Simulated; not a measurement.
# K2F5RhNa, PBE: a self-consistent calculation at fixed positions

Program: an electronic-structure code (development build), plane waves with its own PAW datasets. The cell is a crystal's, with a point defect. It was generated, and needn't be a real material.

## Input

Lengths are in Å, energies in eV and positions fractional. Keys for the starting density, mixing and convergence are left out.

```yaml
crystal:
  lattice:
    - [-0.09008, 4.203763, 4.109088]
    - [4.408602, -0.162482, 4.181491]
    - [4.197931, 4.065495, 0.048189]
  atoms:
    - { symbol: K, position: [0.272014, 0.225284, 0.260752] }
    - { symbol: K, position: [0.747004, 0.750776, 0.754626] }
    - { symbol: F, position: [0.752762, 0.226301, 0.25322] }
    - { symbol: F, position: [0.222785, 0.754168, 0.273708] }
    - { symbol: F, position: [0.767763, 0.244509, 0.731993] }
    - { symbol: F, position: [0.237318, 0.235352, 0.762899] }
    - { symbol: F, position: [0.738179, 0.753665, 0.267776] }
    - { symbol: Rh, position: [0.022783, 0.983728, 0.982831] }
    - { symbol: Na, position: [0.48196, 0.514627, 0.515341] }
kpoints:
  mp_grid: { grid: [4, 4, 4], shift: [0.0, 0.5, 0.5] }
magnetization:
  spin_polarized: false
scf:
  occupations: { method: fermi_dirac }
  lower_state_search: "off"
hamiltonian:
  pseudopotentials: { kind: paw }
  xc: pbe
basis:
  ecutwfc: 420
```

## Result

- Free energy: -15011.5776 eV per cell, -1667.9531 eV per atom (its zero depends on the PAW datasets)
- Energy extrapolated to zero smearing: -15011.4948 eV per cell
- Valence electrons: 79
- k-points at the start of the run: 32
- Spin: not polarised

Electrons near each atom are the smooth valence density's integral over a sphere (radii in Å: K 1.40, F 0.96, Rh 1.40, Na 1.40). The spheres may overlap, only waves up to 11 Å⁻¹ are summed, and the values aren't ionic charges.

| Atom | Electrons |
|---|---|
| K 1 | 7.81 |
| K 2 | 7.81 |
| F 3 | 6.65 |
| F 4 | 6.69 |
| F 5 | 6.67 |
| F 6 | 6.73 |
| F 7 | 6.69 |
| Rh 8 | 16.14 |
| Na 9 | 8.66 |

Long-wave Fourier components of the smooth valence density, as its integral over the cell times exp(-iG·r), in electrons:

| h k l | d, Å | Re | Im |
|---|---|---|---|
| 0 1 0 | 5.045 | 9.48 | -4.27 |
| 1 0 0 | 4.931 | 7.00 | 3.93 |
| 1 1 1 | 4.801 | 7.76 | -4.97 |
| 0 0 1 | 4.729 | 3.68 | -4.30 |
| 0 1 1 | 4.339 | 26.2 | -0.63 |
| 1 0 1 | 4.208 | 14.1 | 0.43 |
| 1 1 0 | 4.120 | 13.9 | -0.72 |
| 1 -1 0 | 3.132 | 22.0 | -1.66 |
| 1 2 1 | 3.031 | 22.0 | -0.54 |
| 0 1 -1 | 2.950 | 10.7 | 0.43 |
| 1 0 -1 | 2.946 | 20.8 | -2.84 |
| 2 1 1 | 2.938 | 10.7 | -2.43 |
| 1 1 2 | 2.920 | 21.1 | -1.38 |
| 0 2 1 | 2.671 | 3.46 | 9.56 |

This state isn't known to be the ground state.
